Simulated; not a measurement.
# Fe2O2Br2, PBE +U: a self-consistent calculation at fixed positions

Program: an electronic-structure code (development build), plane waves with its own PAW datasets. The cell is a known structure type with other elements put in, then strained and with its atoms displaced. It was generated, and needn't be a real material.

## Input

Lengths are in Å, energies in eV and positions fractional. Keys for the starting density, mixing and convergence are left out.

```yaml
crystal:
  lattice:
    - [3.852386, -0.039091, -0.013735]
    - [-0.082874, 8.590969, 0.017622]
    - [-0.012087, 0.007315, 3.591639]
  atoms:
    - { symbol: Fe, position: [0.010794, 0.087093, 0.5038] }
    - { symbol: Fe, position: [0.504225, 0.899916, 0.996861] }
    - { symbol: O, position: [0.994545, 0.918178, 0.98517] }
    - { symbol: O, position: [0.492584, 0.086761, 0.493437] }
    - { symbol: Br, position: [0.003981, 0.299298, 4.7e-05] }
    - { symbol: Br, position: [0.494253, 0.702112, 0.509674] }
kpoints:
  mp_grid: { grid: [5, 2, 5], shift: [0.0, 0.5, 0.0] }
magnetization:
  spin_polarized: true
scf:
  occupations: { method: fermi_dirac, width: 0.0305 }
hamiltonian:
  pseudopotentials: { kind: paw }
  xc: pbe
  hubbard:
    projectors: all-electron-ortho-atomic
    sites: [{ species: Fe, l: d, u_eff: 4.75 }]
basis:
  ecutwfc: 420
```

## Result

- Free energy: -15657.5746 eV per cell, -2609.5958 eV per atom (its zero depends on the PAW datasets)
- Energy extrapolated to zero smearing: -15657.5746 eV per cell
- Valence electrons: 58
- k-points at the start of the run: 25
- Spin: collinear
- Total spin moment of the cell: about 0.0 μB

Electrons near each atom are the smooth valence density's integral over a sphere (radii in Å: Fe 1.40, O 0.95, Br 1.40). The spheres may overlap, only waves up to 11 Å⁻¹ are summed, and the values aren't ionic charges. The spin moments are the program's own, from other spheres that don't overlap.

| Atom | Electrons | Spin moment, μB |
|---|---|---|
| Fe 1 | 15.47 | 3.68 |
| Fe 2 | 15.46 | -3.70 |
| O 3 | 5.68 | -0.06 |
| O 4 | 5.66 | 0.04 |
| Br 5 | 6.08 | 0.23 |
| Br 6 | 6.12 | -0.21 |

Long-wave Fourier components of the smooth valence density, as its integral over the cell times exp(-iG·r), in electrons:

| h k l | d, Å | Re | Im |
|---|---|---|---|
| 0 1 0 | 8.590 | 31.3 | 0.84 |
| 0 2 0 | 4.295 | 7.54 | 0.75 |
| 1 0 0 | 3.852 | -0.02 | -0.83 |
| 0 0 1 | 3.592 | 0.00 | 1.02 |
| 1 -1 0 | 3.541 | 1.35 | 14.9 |
| 1 1 0 | 3.489 | -0.22 | -15.6 |
| 0 1 1 | 3.318 | -1.01 | 11.9 |
| 0 1 -1 | 3.309 | 0.01 | 10.7 |
| 1 -2 0 | 2.896 | 3.17 | 9.42 |
| 0 3 0 | 2.863 | -0.28 | -0.57 |
| 1 2 0 | 2.840 | 0.63 | -9.72 |
| 0 2 1 | 2.761 | -1.75 | 29.8 |
| 0 2 -1 | 2.750 | -0.96 | 29.4 |
| 1 0 -1 | 2.636 | -8.15 | 0.89 |

This state isn't known to be the ground state.
